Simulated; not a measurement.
# F11NaZr2Ag, a composed functional: a self-consistent calculation at fixed positions

Program: an electronic-structure code (development build), plane waves with its own PAW datasets. The cell is strained, with displaced atoms. It was generated, and needn't be a real material.

## Input

Lengths are in Å, energies in eV and positions fractional. Keys for the starting density, mixing and convergence are left out.

```yaml
crystal:
  lattice:
    - [7.674535, -0.010074, -0.021169]
    - [-0.653109, 5.611989, -0.098961]
    - [-2.11943, -1.954784, 5.204182]
  atoms:
    - { symbol: F, position: [0.359921, 0.736677, 0.611476] }
    - { symbol: F, position: [0.65952, 0.266418, 0.397452] }
    - { symbol: F, position: [0.002639, 0.363505, 0.344747] }
    - { symbol: F, position: [0.004062, 0.677592, 0.649731] }
    - { symbol: Na, position: [0.014058, 0.996877, 0.999472] }
    - { symbol: F, position: [0.504928, 0.486472, 0.999187] }
    - { symbol: F, position: [0.318199, 0.206224, 0.534821] }
    - { symbol: F, position: [0.698098, 0.771721, 0.482139] }
    - { symbol: Zr, position: [0.237377, 0.501389, 0.732654] }
    - { symbol: Zr, position: [0.773622, 0.482545, 0.278965] }
    - { symbol: F, position: [0.099082, 0.242557, 0.834509] }
    - { symbol: F, position: [0.877707, 0.731302, 0.159915] }
    - { symbol: F, position: [0.712925, 0.202621, 0.933477] }
    - { symbol: F, position: [0.274548, 0.782659, 0.052132] }
    - { symbol: Ag, position: [0.492196, 0.995417, 0.487015] }
kpoints:
  mp_grid: { grid: [3, 4, 4], shift: [0.5, 0.0, 0.5] }
magnetization:
  spin_polarized: false
scf:
  occupations: { method: fermi_dirac }
  lower_state_search: "off"
hamiltonian:
  pseudopotentials: { kind: paw }
  xc: { exchange: pbe, correlation: pbe }
basis:
  ecutwfc: 420
```

## Result

- Free energy: -26350.9647 eV per cell, -1756.7310 eV per atom (its zero depends on the PAW datasets)
- Energy extrapolated to zero smearing: -26350.8929 eV per cell
- Valence electrons: 129
- k-points at the start of the run: 24
- Spin: not polarised

Electrons near each atom are the smooth valence density's integral over a sphere (radii in Å: F 0.96, Na 1.40, Zr 1.40, Ag 1.40). The spheres may overlap, only waves up to 11 Å⁻¹ are summed, and the values aren't ionic charges.

| Atom | Electrons |
|---|---|
| F 1 | 6.74 |
| F 2 | 6.79 |
| F 3 | 6.83 |
| F 4 | 6.79 |
| Na 5 | 8.37 |
| F 6 | 6.76 |
| F 7 | 6.78 |
| F 8 | 6.74 |
| Zr 9 | 10.38 |
| Zr 10 | 10.97 |
| F 11 | 6.71 |
| F 12 | 6.74 |
| F 13 | 6.72 |
| F 14 | 6.74 |
| Ag 15 | 18.03 |

Long-wave Fourier components of the smooth valence density, as its integral over the cell times exp(-iG·r), in electrons:

| h k l | d, Å | Re | Im |
|---|---|---|---|
| 1 0 0 | 6.934 | -5.05 | -0.20 |
| 1 0 -1 | 5.336 | -5.30 | -0.84 |
| 0 1 0 | 5.216 | -3.03 | 0.48 |
| 0 0 1 | 5.162 | -15.6 | 0.37 |
| 1 -1 0 | 4.788 | -15.6 | -3.25 |
| 0 1 -1 | 4.619 | -6.85 | -2.40 |
| 1 1 -1 | 4.138 | 56.2 | -1.35 |
| 1 1 0 | 3.740 | -6.89 | -1.57 |
| 2 0 -1 | 3.668 | -10.3 | -4.48 |
| 1 -1 1 | 3.606 | 3.58 | 3.98 |
| 1 0 1 | 3.502 | 43.2 | -0.70 |
| 2 0 0 | 3.467 | 4.31 | 0.90 |
| 1 -1 -1 | 3.423 | 37.3 | -2.63 |
| 2 -1 0 | 3.296 | 34.8 | -0.53 |

This state isn't known to be the ground state.
